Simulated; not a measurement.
# ClLuO4Bi2, r2SCAN: a self-consistent calculation at fixed positions

Program: an electronic-structure code (development build), plane waves with its own PAW datasets. The cell is strained, with displaced atoms. It was generated, and needn't be a real material.

## Input

Lengths are in Å, energies in eV and positions fractional. Keys for the starting density, mixing and convergence are left out.

```yaml
crystal:
  lattice:
    - [3.696336, 0.000708, -0.021273]
    - [0.000708, 3.72571, 0.02113]
    - [-0.049277, 0.048945, 8.659421]
  atoms:
    - { symbol: Cl, position: [0.029674, 0.010485, 0.491824] }
    - { symbol: Lu, position: [0.991135, 0.977941, 0.997548] }
    - { symbol: O, position: [0.519997, 0.025839, 0.84652] }
    - { symbol: O, position: [0.988712, 0.50425, 0.854955] }
    - { symbol: O, position: [0.513705, 0.968028, 0.145114] }
    - { symbol: O, position: [0.978469, 0.492084, 0.147861] }
    - { symbol: Bi, position: [0.486921, 0.500733, 0.72452] }
    - { symbol: Bi, position: [0.515513, 0.50323, 0.290751] }
kpoints:
  mp_grid: { grid: [5, 5, 2], shift: [0.0, 0.5, 0.0] }
magnetization:
  spin_polarized: false
scf:
  occupations: { method: methfessel_paxton, width: 0.0111 }
  lower_state_search: "off"
hamiltonian:
  pseudopotentials: { kind: paw }
  xc: r2scan
basis:
  ecutwfc: 500
```

## Result

- Free energy: -42929.9963 eV per cell, -5366.2495 eV per atom (its zero depends on the PAW datasets)
- Energy extrapolated to zero smearing: -42929.9963 eV per cell
- Valence electrons: 86
- k-points at the start of the run: 26
- Spin: not polarised

Electrons near each atom are the smooth valence density's integral over a sphere (radii in Å: Cl 1.28, Lu 1.40, O 0.95, Bi 1.40). The spheres may overlap, only waves up to 11 Å⁻¹ are summed, and the values aren't ionic charges.

| Atom | Electrons |
|---|---|
| Cl 1 | 6.26 |
| Lu 2 | 23.23 |
| O 3 | 5.85 |
| O 4 | 5.84 |
| O 5 | 5.79 |
| O 6 | 5.79 |
| Bi 7 | 12.92 |
| Bi 8 | 12.79 |

Long-wave Fourier components of the smooth valence density, as its integral over the cell times exp(-iG·r), in electrons:

| h k l | d, Å | Re | Im |
|---|---|---|---|
| 0 0 1 | 8.659 | 25.5 | 0.38 |
| 0 0 2 | 4.329 | 0.25 | 2.80 |
| 0 1 0 | 3.725 | 4.44 | 2.67 |
| 1 0 0 | 3.696 | 4.77 | 2.47 |
| 0 1 1 | 3.436 | 18.9 | 2.98 |
| 1 0 -1 | 3.413 | 16.8 | 3.20 |
| 0 1 -1 | 3.408 | 16.6 | 2.72 |
| 1 0 1 | 3.385 | 19.8 | 2.62 |
| 0 0 3 | 2.886 | 5.68 | -1.48 |
| 0 1 2 | 2.840 | 34.1 | 1.41 |
| 1 0 -2 | 2.827 | 33.8 | -0.06 |
| 0 1 -2 | 2.808 | 31.5 | 2.54 |
| 1 0 2 | 2.795 | 32.7 | -0.42 |
| 1 1 0 | 2.624 | 15.5 | 1.85 |

This state isn't known to be the ground state.
